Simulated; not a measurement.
# La3Tl, a composed functional: a self-consistent calculation at fixed positions

Program: an electronic-structure code (development build), plane waves with its own PAW datasets. The cell matches entry 1538087 of the Crystallography Open Database, at 1.020 times its volume per atom.

## Input

Lengths are in Å, energies in eV and positions fractional. Keys for the starting density, mixing and convergence are left out.

```yaml
crystal:
  lattice:
    - [5.16459474, 0.0, 0.0]
    - [0.0, 5.16459474, 0.0]
    - [0.0, 0.0, 5.16459474]
  atoms:
    - { symbol: La, position: [0.0, 0.5, 0.5] }
    - { symbol: La, position: [0.5, 0.0, 0.5] }
    - { symbol: La, position: [0.5, 0.5, 0.0] }
    - { symbol: Tl, position: [0.0, 0.0, 0.0] }
kpoints:
  mp_grid: { grid: [4, 4, 4], shift: [0.5, 0.5, 0.5] }
magnetization:
  spin_polarized: false
scf:
  occupations: { method: gaussian, width: 0.1086 }
  lower_state_search: "off"
hamiltonian:
  pseudopotentials: { kind: paw }
  xc: { exchange: { pbe: 0.46, rpbe: 0.54 }, correlation: pbe }
basis:
  ecutwfc: 420
```

## Result

- Free energy: -30219.0854 eV per cell, -7554.7713 eV per atom (its zero depends on the PAW datasets)
- Energy extrapolated to zero smearing: -30219.0594 eV per cell
- Valence electrons: 46
- k-points at the start of the run: 4
- Spin: not polarised

Electrons near each atom are the smooth valence density's integral over a sphere (radii in Å: La 1.40, Tl 1.40). The spheres may overlap, only waves up to 11 Å⁻¹ are summed, and the values aren't ionic charges.

| Atom | Electrons |
|---|---|
| La 1 | 8.26 |
| La 2 | 8.26 |
| La 3 | 8.26 |
| Tl 4 | 11.32 |

Long-wave Fourier components of the smooth valence density, as its integral over the cell times exp(-iG·r), in electrons:

| h k l | d, Å | Re | Im |
|---|---|---|---|
| 0 0 1 | 5.165 | 2.83 | 0.00 |
| 0 1 0 | 5.165 | 2.83 | 0.00 |
| 1 0 0 | 5.165 | 2.83 | 0.00 |
| 0 1 1 | 3.652 | 3.13 | 0.00 |
| 0 1 -1 | 3.652 | 3.13 | 0.00 |
| 1 0 1 | 3.652 | 3.13 | 0.00 |
| 1 0 -1 | 3.652 | 3.13 | 0.00 |
| 1 1 0 | 3.652 | 3.13 | 0.00 |
| 1 -1 0 | 3.652 | 3.13 | 0.00 |
| 1 1 1 | 2.982 | 18.5 | 0.00 |
| 1 1 -1 | 2.982 | 18.5 | 0.00 |
| 1 -1 1 | 2.982 | 18.5 | 0.00 |
| 1 -1 -1 | 2.982 | 18.5 | 0.00 |
| 0 0 2 | 2.582 | 14.6 | 0.00 |

This state isn't known to be the ground state.
